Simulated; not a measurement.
# Er3Ga3Fe3, a composed functional: a self-consistent calculation at fixed positions

Program: an electronic-structure code (development build), plane waves with its own PAW datasets. The cell is a known structure type with other elements put in, then strained and with its atoms displaced. It was generated, and needn't be a real material.

## Input

Lengths are in Å, energies in eV and positions fractional. Keys for the starting density, mixing and convergence are left out.

```yaml
crystal:
  lattice:
    - [3.575084, 6.056885, -0.043373]
    - [-3.609161, 6.07656, -0.019758]
    - [-0.014306, -0.022082, 4.330418]
  atoms:
    - { symbol: Er, position: [0.396272, 0.591553, 0.007491] }
    - { symbol: Er, position: [0.593592, 0.01081, 0.989216] }
    - { symbol: Er, position: [0.976865, 0.445383, 0.007598] }
    - { symbol: Ga, position: [0.026462, 0.978294, 0.974077] }
    - { symbol: Ga, position: [0.308022, 0.350779, 0.479918] }
    - { symbol: Ga, position: [0.657743, 0.690504, 0.505334] }
    - { symbol: Fe, position: [0.75606, 0.209848, 0.506996] }
    - { symbol: Fe, position: [0.253725, 0.001146, 0.522564] }
    - { symbol: Fe, position: [0.9889, 0.750933, 0.482332] }
kpoints:
  mp_grid: { grid: [3, 3, 4], shift: [0.0, 0.5, 0.5] }
magnetization:
  spin_polarized: false
scf:
  occupations: { method: fermi_dirac }
  lower_state_search: "off"
hamiltonian:
  pseudopotentials: { kind: paw }
  xc: { exchange: { rpw86: 0.38, slater: 0.62 }, correlation: lyp }
basis:
  ecutwfc: 420
```

## Result

- Free energy: -60226.5769 eV per cell, -6691.8419 eV per atom (its zero depends on the PAW datasets)
- Energy extrapolated to zero smearing: -60225.5903 eV per cell
- Valence electrons: 153
- k-points at the start of the run: 18
- Spin: not polarised

Electrons near each atom are the smooth valence density's integral over a sphere (radii in Å: Er 1.40, Ga 1.40, Fe 1.40). The spheres may overlap, only waves up to 11 Å⁻¹ are summed, and the values aren't ionic charges.

| Atom | Electrons |
|---|---|
| Er 1 | 20.01 |
| Er 2 | 20.00 |
| Er 3 | 19.98 |
| Ga 4 | 12.07 |
| Ga 5 | 12.12 |
| Ga 6 | 12.12 |
| Fe 7 | 15.24 |
| Fe 8 | 15.33 |
| Fe 9 | 15.41 |

Long-wave Fourier components of the smooth valence density, as its integral over the cell times exp(-iG·r), in electrons:

| h k l | d, Å | Re | Im |
|---|---|---|---|
| 0 1 0 | 6.197 | 3.53 | 6.19 |
| 1 0 0 | 6.167 | 3.36 | -0.27 |
| 1 1 0 | 6.066 | -1.73 | 7.28 |
| 0 0 1 | 4.330 | 1.43 | 1.29 |
| 1 -1 0 | 3.592 | -6.86 | 6.58 |
| 1 0 -1 | 3.562 | -3.33 | 0.40 |
| 0 1 1 | 3.550 | -8.28 | 8.62 |
| 0 1 -1 | 3.549 | -9.54 | -4.55 |
| 1 1 -1 | 3.542 | -4.42 | -1.44 |
| 1 2 0 | 3.533 | 6.78 | 3.74 |
| 1 0 1 | 3.526 | -4.94 | -0.84 |
| 2 1 0 | 3.516 | -6.76 | -10.1 |
| 1 1 1 | 3.507 | 2.52 | 2.03 |
| 0 2 0 | 3.098 | 21.3 | -6.82 |

This state isn't known to be the ground state.
